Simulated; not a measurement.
# EuB6, r2SCAN: a self-consistent calculation at fixed positions

Program: an electronic-structure code (development build), plane waves with its own PAW datasets. The cell is disordered. It was generated, and needn't be a real material.

## Input

Lengths are in Å, energies in eV and positions fractional. Keys for the starting density, mixing and convergence are left out.

```yaml
crystal:
  lattice:
    - [4.298829, -0.083123, -0.049524]
    - [-0.388716, 4.175835, -0.080481]
    - [-0.196114, 0.020528, 4.377704]
  atoms:
    - { symbol: Eu, position: [0.772897, 0.848309, 0.276181] }
    - { symbol: B, position: [0.601164, 0.322435, 0.940504] }
    - { symbol: B, position: [0.161771, 0.210254, 0.947981] }
    - { symbol: B, position: [0.897953, 0.365888, 0.631409] }
    - { symbol: B, position: [0.267453, 0.645541, 0.53799] }
    - { symbol: B, position: [0.29984, 0.219816, 0.412031] }
    - { symbol: B, position: [0.2473, 0.769845, 0.943898] }
kpoints:
  mp_grid: { grid: [4, 4, 4], shift: [0.5, 0.5, 0.0] }
magnetization:
  spin_polarized: false
scf:
  occupations: { method: fermi_dirac }
  lower_state_search: standard
hamiltonian:
  pseudopotentials: { kind: paw }
  xc: r2scan
basis:
  ecutwfc: 500
```

## Result

- Free energy: -9704.6537 eV per cell, -1386.3791 eV per atom (its zero depends on the PAW datasets)
- Energy extrapolated to zero smearing: -9704.5624 eV per cell
- Valence electrons: 35
- k-points at the start of the run: 32
- Spin: not polarised

Electrons near each atom are the smooth valence density's integral over a sphere (radii in Å: Eu 1.40, B 1.15). The spheres may overlap, only waves up to 11 Å⁻¹ are summed, and the values aren't ionic charges.

| Atom | Electrons |
|---|---|
| Eu 1 | 14.98 |
| B 2 | 2.56 |
| B 3 | 2.77 |
| B 4 | 2.76 |
| B 5 | 2.80 |
| B 6 | 2.51 |
| B 7 | 2.61 |

Long-wave Fourier components of the smooth valence density, as the integral over the cell of the density times exp(-iG·r), in electrons:

| h k l | d, Å | Re | Im |
|---|---|---|---|
| 0 0 1 | 4.375 | -1.44 | -9.43 |
| 1 0 0 | 4.266 | 2.06 | 7.01 |
| 0 1 0 | 4.168 | 4.81 | 6.45 |
| 1 -1 0 | 3.164 | 7.43 | 3.98 |
| 1 0 -1 | 3.147 | -10.1 | -0.80 |
| 0 1 -1 | 3.043 | -7.68 | 4.95 |
| 0 1 1 | 2.993 | 8.15 | -8.13 |
| 1 0 1 | 2.970 | 8.12 | -1.92 |
| 1 1 0 | 2.826 | -5.20 | 5.24 |
| 1 -1 -1 | 2.601 | -4.16 | 6.93 |
| 1 -1 1 | 2.528 | 2.78 | -10.3 |
| 1 1 -1 | 2.430 | -4.05 | -7.56 |
| 1 1 1 | 2.322 | 7.21 | 4.87 |
| 0 0 2 | 2.187 | -4.24 | 2.99 |

This state isn't known to be the ground state. Spin polarisation was switched off, and a magnetic state may lie much lower.
